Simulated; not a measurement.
# Ho2Ag2, PBE +U: a self-consistent calculation at fixed positions

Program: an electronic-structure code (development build), plane waves with its own PAW datasets. The cell matches entry 1509378 of the Crystallography Open Database, at 0.969 times its volume per atom.

## Input

Lengths are in Å, energies in eV and positions fractional. Keys for the starting density, mixing and convergence are left out.

```yaml
crystal:
  lattice:
    - [3.55389275, 0.0, 3.55389275]
    - [0.0, 3.55389275, 0.0]
    - [3.55389275, 0.0, -3.55389275]
  atoms:
    - { symbol: Ho, position: [0.0, 0.5, 0.5], spin: 4.0 }
    - { symbol: Ho, position: [0.5, 0.5, 0.0], spin: -4.0 }
    - { symbol: Ag, position: [0.0, 0.0, 0.0], spin: 0.0 }
    - { symbol: Ag, position: [0.5, 0.0, 0.5], spin: 0.0 }
kpoints:
  mp_grid: { grid: [4, 5, 4], shift: [0.0, 0.0, 0.0] }
magnetization:
  spin_polarized: true
scf:
  occupations: { method: fermi_dirac }
hamiltonian:
  pseudopotentials: { kind: paw }
  xc: pbe
  hubbard:
    projectors: all-electron-ortho-atomic
    sites: [{ species: Ho, l: f, u_eff: 5.8 }]
basis:
  ecutwfc: 420
```

## Result

- Free energy: -37819.6845 eV per cell, -9454.9211 eV per atom (its zero depends on the PAW datasets)
- Energy extrapolated to zero smearing: -37819.6405 eV per cell
- Valence electrons: 80
- k-points at the start of the run: 42 (the crystal's symmetry wasn't imposed)
- Spin: collinear
- Total spin moment of the cell: about 0.0 μB

Electrons near each atom are the smooth valence density's integral over a sphere (radii in Å: Ho 1.40, Ag 1.40). The spheres may overlap, only waves up to 11 Å⁻¹ are summed, and the values aren't ionic charges. The spin moments are the program's own, from other spheres that don't overlap.

| Atom | Electrons | Spin moment, μB |
|---|---|---|
| Ho 1 | 18.76 | 4.09 |
| Ho 2 | 18.76 | -4.09 |
| Ag 3 | 18.19 | 0.00 |
| Ag 4 | 18.19 | 0.00 |

Long-wave Fourier components of the smooth valence density, as its integral over the cell times exp(-iG·r), in electrons:

| h k l | d, Å | Re | Im |
|---|---|---|---|
| 0 1 0 | 3.554 | -1.50 | 0.00 |
| 1 0 1 | 3.554 | -1.49 | 0.00 |
| 1 0 -1 | 3.554 | -1.48 | 0.00 |
| 0 0 2 | 2.513 | 44.9 | 0.00 |
| 1 1 1 | 2.513 | 44.9 | 0.00 |
| 1 1 -1 | 2.513 | 44.9 | 0.00 |
| 1 -1 1 | 2.513 | 44.9 | 0.00 |
| 1 -1 -1 | 2.513 | 44.9 | 0.00 |
| 2 0 0 | 2.513 | 44.9 | 0.00 |
| 0 1 2 | 2.052 | -2.12 | 0.00 |
| 0 1 -2 | 2.052 | -2.13 | 0.00 |
| 2 1 0 | 2.052 | -2.11 | 0.00 |
| 2 -1 0 | 2.052 | -2.11 | 0.00 |
| 0 2 0 | 1.777 | 29.6 | 0.00 |

This state isn't known to be the ground state. An open f shell has many self-consistent states, and a run often ends in a higher one.
